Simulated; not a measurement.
# Nd3GaN, PBE +U: a self-consistent calculation at fixed positions

Program: an electronic-structure code (development build), plane waves with its own PAW datasets. The cell is strained, with displaced atoms. It was generated, and needn't be a real material.

## Input

Lengths are in Å, energies in eV and positions fractional. Keys for the starting density, mixing and convergence are left out.

```yaml
crystal:
  lattice:
    - [5.014835, -0.01832, 0.006951]
    - [-0.01832, 5.078071, -0.062704]
    - [0.006951, -0.062704, 5.077487]
  atoms:
    - { symbol: Nd, position: [0.987354, 0.487591, 0.48743], spin: 3.0 }
    - { symbol: Nd, position: [0.49715, 0.003748, 0.498045], spin: 3.0 }
    - { symbol: Nd, position: [0.481763, 0.497293, 0.999828], spin: 3.0 }
    - { symbol: Ga, position: [0.471004, 0.481864, 0.499965], spin: 0.0 }
    - { symbol: "N", position: [0.019582, 0.985649, 0.99418], spin: 0.0 }
kpoints:
  mp_grid: { grid: [4, 4, 4], shift: [0.5, 0.5, 0.5] }
magnetization:
  spin_polarized: true
scf:
  occupations: { method: gaussian, width: 0.0336 }
hamiltonian:
  pseudopotentials: { kind: paw }
  xc: pbe
  hubbard:
    projectors: all-electron-ortho-atomic
    sites: [{ species: Nd, l: f, u_eff: 5.65 }]
basis:
  ecutwfc: 420
```

## Result

- Free energy: -26151.5028 eV per cell, -5230.3006 eV per atom (its zero depends on the PAW datasets)
- Energy extrapolated to zero smearing: -26151.5012 eV per cell
- Valence electrons: 60
- k-points at the start of the run: 32
- Spin: collinear
- Total spin moment of the cell: about 9.8 μB

Electrons near each atom are the smooth valence density's integral over a sphere (radii in Å: Nd 1.40, Ga 1.40, N 1.02). The spheres may overlap, only waves up to 11 Å⁻¹ are summed, and the values aren't ionic charges. The spin moments are the program's own, from other spheres that don't overlap.

| Atom | Electrons | Spin moment, μB |
|---|---|---|
| Nd 1 | 11.72 | 2.96 |
| Nd 2 | 11.69 | 2.96 |
| Nd 3 | 11.69 | 2.99 |
| Ga 4 | 13.23 | 0.00 |
| N 5 | 4.25 | -0.24 |

Long-wave Fourier components of the smooth valence density, as its integral over the cell times exp(-iG·r), in electrons:

| h k l | d, Å | Re | Im |
|---|---|---|---|
| 0 1 0 | 5.077 | -17.2 | -2.13 |
| 0 0 1 | 5.076 | -17.2 | -0.77 |
| 1 0 0 | 5.015 | -16.9 | -3.18 |
| 0 1 -1 | 3.635 | 6.14 | 1.53 |
| 1 -1 0 | 3.581 | 6.07 | 0.28 |
| 1 0 1 | 3.572 | 6.18 | -0.40 |
| 1 0 -1 | 3.563 | 6.05 | 0.36 |
| 1 1 0 | 3.555 | 5.80 | 2.68 |
| 0 1 1 | 3.546 | 6.02 | 2.83 |
| 1 -1 1 | 2.953 | 13.3 | 0.30 |
| 1 1 -1 | 2.933 | 13.6 | -1.66 |
| 1 -1 -1 | 2.900 | 12.9 | -1.09 |
| 1 1 1 | 2.891 | 13.1 | -0.30 |
| 0 2 0 | 2.538 | 25.8 | 3.14 |

This state isn't known to be the ground state. An open f shell has many self-consistent states, and a run often ends in a higher one.
